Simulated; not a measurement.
# Au2Li4Sb2, PBE: a self-consistent calculation at fixed positions

Program: an electronic-structure code (development build), plane waves with its own PAW datasets. The cell is strained, with displaced atoms. It was generated, and needn't be a real material.

## Input

Lengths are in Å, energies in eV and positions fractional. Keys for the starting density, mixing and convergence are left out.

```yaml
crystal:
  lattice:
    - [-6.395897, 3.276834, 3.140375]
    - [3.28306, 0.031883, 3.278715]
    - [3.225805, 3.243408, 0.089139]
  atoms:
    - { symbol: Au, position: [0.367354, 0.128608, 0.146771] }
    - { symbol: Au, position: [0.884062, 0.670396, 0.586374] }
    - { symbol: Li, position: [0.264916, 0.750392, 0.77316] }
    - { symbol: Li, position: [0.749175, 0.280167, 0.203556] }
    - { symbol: Sb, position: [0.006183, 0.017418, 0.938927] }
    - { symbol: Sb, position: [0.493979, 0.477593, 0.524462] }
    - { symbol: Li, position: [0.085545, 0.432629, 0.355546] }
    - { symbol: Li, position: [0.61173, 0.826296, 0.964538] }
kpoints:
  mp_grid: { grid: [3, 5, 5], shift: [0.0, 0.5, 0.5] }
magnetization:
  spin_polarized: false
scf:
  occupations: { method: fermi_dirac }
  lower_state_search: "off"
hamiltonian:
  pseudopotentials: { kind: paw }
  xc: pbe
basis:
  ecutwfc: 420
```

## Result

- Free energy: -40090.0090 eV per cell, -5011.2511 eV per atom (its zero depends on the PAW datasets)
- Energy extrapolated to zero smearing: -40089.9967 eV per cell
- Valence electrons: 80
- k-points at the start of the run: 38
- Spin: not polarised

Electrons near each atom are the smooth valence density's integral over a sphere (radii in Å: Au 1.40, Li 1.40, Sb 1.40). The spheres may overlap, only waves up to 11 Å⁻¹ are summed, and the values aren't ionic charges.

| Atom | Electrons |
|---|---|
| Au 1 | 17.96 |
| Au 2 | 17.93 |
| Li 3 | 2.79 |
| Li 4 | 2.73 |
| Sb 5 | 13.29 |
| Sb 6 | 13.23 |
| Li 7 | 2.95 |
| Li 8 | 2.84 |

Long-wave Fourier components of the smooth valence density, as the integral over the cell of the density times exp(-iG·r), in electrons:

| h k l | d, Å | Re | Im |
|---|---|---|---|
| 1 0 0 | 7.421 | 1.28 | -1.97 |
| 1 -1 -1 | 3.935 | 1.46 | -1.53 |
| 0 1 0 | 3.903 | 1.67 | 0.59 |
| 0 0 1 | 3.873 | -2.56 | 0.52 |
| 0 1 1 | 3.799 | 14.8 | -20.8 |
| 1 -1 0 | 3.749 | 20.1 | -24.1 |
| 2 0 0 | 3.711 | 18.2 | 23.8 |
| 1 0 -1 | 3.661 | 12.4 | -24.5 |
| 1 0 1 | 3.243 | -6.21 | 1.24 |
| 2 -1 -1 | 3.225 | -5.53 | -7.10 |
| 1 1 0 | 3.220 | -5.43 | 3.08 |
| 1 1 1 | 3.010 | 0.31 | 2.20 |
| 2 -1 0 | 2.975 | -0.55 | 2.09 |
| 2 0 -1 | 2.901 | -5.42 | -10.2 |

This state isn't known to be the ground state.
